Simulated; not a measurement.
# Br, r2SCAN: a self-consistent calculation at fixed positions

Program: an electronic-structure code (development build), plane waves with its own PAW datasets. The system is an isolated atom, molecule or cluster in a periodic box.

## Input

Lengths are in Å, energies in eV and positions fractional. Keys for the starting density, mixing and convergence are left out.

```yaml
crystal:
  lattice:
    - [8.839656, 0.0, 0.0]
    - [0.0, 11.134596, 0.0]
    - [0.0, 0.0, 10.729018]
  atoms:
    - { symbol: Br, position: [0.473524, 0.513429, 0.936965] }
kpoints:
  mp_grid: { grid: [1, 1, 1], shift: [0.0, 0.0, 0.0] }
magnetization:
  spin_polarized: false
scf:
  occupations: { method: gaussian, width: 0.0192 }
  lower_state_search: "off"
hamiltonian:
  pseudopotentials: { kind: paw }
  xc: r2scan
basis:
  ecutwfc: 500
```

## Result

- Free energy: -2791.0293 eV per cell, -2791.0293 eV per atom (its zero depends on the PAW datasets)
- Energy extrapolated to zero smearing: -2791.0191 eV per cell
- Valence electrons: 7
- k-points at the start of the run: 1
- Spin: not polarised

Electrons near each atom are the smooth valence density's integral over a sphere (radii in Å: Br 1.40). The spheres may overlap, only waves up to 11 Å⁻¹ are summed, and the values aren't ionic charges.

| Atom | Electrons |
|---|---|
| Br 1 | 5.72 |

Long-wave Fourier components of the smooth valence density, as its integral over the cell times exp(-iG·r), in electrons:

| h k l | d, Å | Re | Im |
|---|---|---|---|
| 0 1 0 | 11.135 | -6.51 | 0.55 |
| 0 0 1 | 10.729 | 6.00 | 2.51 |
| 1 0 0 | 8.840 | -6.20 | -1.04 |
| 0 1 1 | 7.726 | -5.79 | -1.86 |
| 0 1 -1 | 7.726 | -5.39 | 2.81 |
| 1 1 0 | 6.923 | 5.85 | 0.48 |
| 1 -1 0 | 6.923 | 5.69 | 1.46 |
| 1 0 1 | 6.822 | -4.94 | -3.11 |
| 1 0 -1 | 6.822 | -5.69 | 1.33 |
| 1 1 1 | 5.817 | 4.85 | 2.51 |
| 1 1 -1 | 5.817 | 5.19 | -1.69 |
| 1 -1 1 | 5.817 | 4.36 | 3.29 |
| 1 -1 -1 | 5.817 | 5.40 | -0.79 |
| 0 2 0 | 5.567 | 5.26 | -0.90 |

This state isn't known to be the ground state.
